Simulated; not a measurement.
# K4HgP2, PBE: a self-consistent calculation at fixed positions

Program: an electronic-structure code (development build), plane waves with its own PAW datasets. The cell is disordered. It was generated, and needn't be a real material.

## Input

Lengths are in Å, energies in eV and positions fractional. Keys for the starting density, mixing and convergence are left out.

```yaml
crystal:
  lattice:
    - [7.513903, -0.089201, -0.646937]
    - [-0.741021, 5.256018, 0.603291]
    - [0.338081, -0.567334, 6.360809]
  atoms:
    - { symbol: K, position: [0.073256, 0.447539, 0.962469] }
    - { symbol: K, position: [0.708951, 0.591997, 0.297413] }
    - { symbol: Hg, position: [0.123419, 0.878226, 0.587663] }
    - { symbol: P, position: [0.031506, 0.33293, 0.460612] }
    - { symbol: P, position: [0.357636, 0.384025, 0.588021] }
    - { symbol: K, position: [0.668417, 0.073554, 0.702225] }
    - { symbol: K, position: [0.374249, 0.015158, 0.176711] }
kpoints:
  mp_grid: { grid: [3, 4, 3], shift: [0.0, 0.5, 0.5] }
magnetization:
  spin_polarized: false
scf:
  occupations: { method: fermi_dirac }
  lower_state_search: "off"
hamiltonian:
  pseudopotentials: { kind: paw }
  xc: pbe
basis:
  ecutwfc: 420
```

## Result

- Free energy: -21476.0407 eV per cell, -3068.0058 eV per atom (its zero depends on the PAW datasets)
- Energy extrapolated to zero smearing: -21475.9802 eV per cell
- Valence electrons: 66
- k-points at the start of the run: 18
- Spin: not polarised

Electrons near each atom are the smooth valence density's integral over a sphere (radii in Å: K 1.40, Hg 1.40, P 1.39). The spheres may overlap, only waves up to 11 Å⁻¹ are summed, and the values aren't ionic charges.

| Atom | Electrons |
|---|---|
| K 1 | 7.86 |
| K 2 | 7.85 |
| Hg 3 | 18.54 |
| P 4 | 4.24 |
| P 5 | 4.18 |
| K 6 | 7.84 |
| K 7 | 7.83 |

Long-wave Fourier components of the smooth valence density, as its integral over the cell times exp(-iG·r), in electrons:

| h k l | d, Å | Re | Im |
|---|---|---|---|
| 1 0 0 | 7.442 | 10.4 | -11.8 |
| 0 0 1 | 6.391 | -16.6 | 5.61 |
| 0 1 0 | 5.273 | 8.28 | 3.74 |
| 1 0 -1 | 4.920 | -10.6 | -4.30 |
| 1 0 1 | 4.780 | -1.74 | 12.2 |
| 1 -1 0 | 4.667 | -6.78 | -13.6 |
| 0 1 1 | 4.093 | -8.57 | 1.10 |
| 0 1 -1 | 4.042 | -9.85 | -15.7 |
| 1 1 0 | 4.012 | -0.01 | -2.23 |
| 1 -1 -1 | 3.824 | -3.28 | 16.9 |
| 2 0 0 | 3.721 | -2.20 | -19.5 |
| 1 -1 1 | 3.717 | -11.3 | 7.21 |
| 1 1 -1 | 3.407 | -1.68 | -12.6 |
| 1 1 1 | 3.389 | -32.1 | 10.3 |

This state isn't known to be the ground state.
